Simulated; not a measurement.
# RbF3V, B3LYP: a self-consistent calculation at fixed positions

Program: an electronic-structure code (development build), plane waves with its own PAW datasets. The cell is strained, with displaced atoms. It was generated, and needn't be a real material.

## Input

Lengths are in Å, energies in eV and positions fractional. Keys for the starting density, mixing and convergence are left out.

```yaml
crystal:
  lattice:
    - [4.174052, 0.034361, -0.000309]
    - [0.034361, 4.289588, 0.010453]
    - [-0.000309, 0.010453, 4.252509]
  atoms:
    - { symbol: Rb, position: [0.018219, 0.018498, 0.029918] }
    - { symbol: F, position: [0.485984, 0.496197, 0.972922] }
    - { symbol: F, position: [0.090568, 0.477132, 0.510455] }
    - { symbol: F, position: [0.484899, 0.996825, 0.500062] }
    - { symbol: V, position: [0.487626, 0.479783, 0.498704], spin: 2.0 }
kpoints:
  mp_grid: { grid: [3, 3, 3], shift: [0, 0, 0] }
magnetization:
  spin_polarized: true
scf:
  occupations: { method: cold, width: 0.112 }
hamiltonian:
  pseudopotentials: { kind: paw }
  xc: b3lyp
basis:
  ecutwfc: 420
```

## Result

The hybrid ran on the mesh above. Its free energy and density were then corrected to a 4×4×4 mesh, by adding the change that a BLYP run showed between the two meshes.

- Free energy: -8634.4288 eV per cell, -1726.8858 eV per atom (its zero depends on the PAW datasets)
- Valence electrons: 43
- k-points at the start of the run: 14
- Spin: collinear
- Total spin moment of the cell: about 3.0 μB

Electrons near each atom are the smooth valence density's integral over a sphere (radii in Å: Rb 1.40, F 0.96, V 1.40). The spheres may overlap, only waves up to 11 Å⁻¹ are summed, and the values aren't ionic charges. The spin moments are the program's own, from other spheres that don't overlap.

| Atom | Electrons | Spin moment, μB |
|---|---|---|
| Rb 1 | 7.47 | 0.01 |
| F 2 | 6.76 | 0.03 |
| F 3 | 6.90 | 0.06 |
| F 4 | 6.76 | 0.03 |
| V 5 | 13.05 | 1.81 |

Long-wave Fourier components of the smooth valence density, as its integral over the cell times exp(-iG·r), in electrons:

| h k l | d, Å | Re | Im |
|---|---|---|---|
| 0 1 0 | 4.289 | -10.4 | -2.90 |
| 0 0 1 | 4.253 | -10.7 | 0.31 |
| 1 0 0 | 4.174 | -11.5 | -5.97 |
| 0 1 1 | 3.027 | 6.91 | -0.87 |
| 1 1 0 | 3.016 | 7.29 | 3.05 |
| 0 1 -1 | 3.013 | 6.92 | 3.17 |
| 1 0 -1 | 2.979 | 7.63 | 4.54 |
| 1 0 1 | 2.978 | 8.00 | 1.88 |
| 1 -1 0 | 2.967 | 8.28 | 3.15 |
| 1 1 1 | 2.464 | 9.55 | -3.19 |
| 1 1 -1 | 2.456 | 10.2 | -3.01 |
| 1 -1 -1 | 2.437 | 9.26 | -2.10 |
| 1 -1 1 | 2.429 | 8.71 | -2.17 |
| 0 2 0 | 2.145 | 21.1 | 2.69 |

This state isn't known to be the ground state. A hybrid can settle in a wrong state on a partly filled d or f shell, so these values are doubtful.
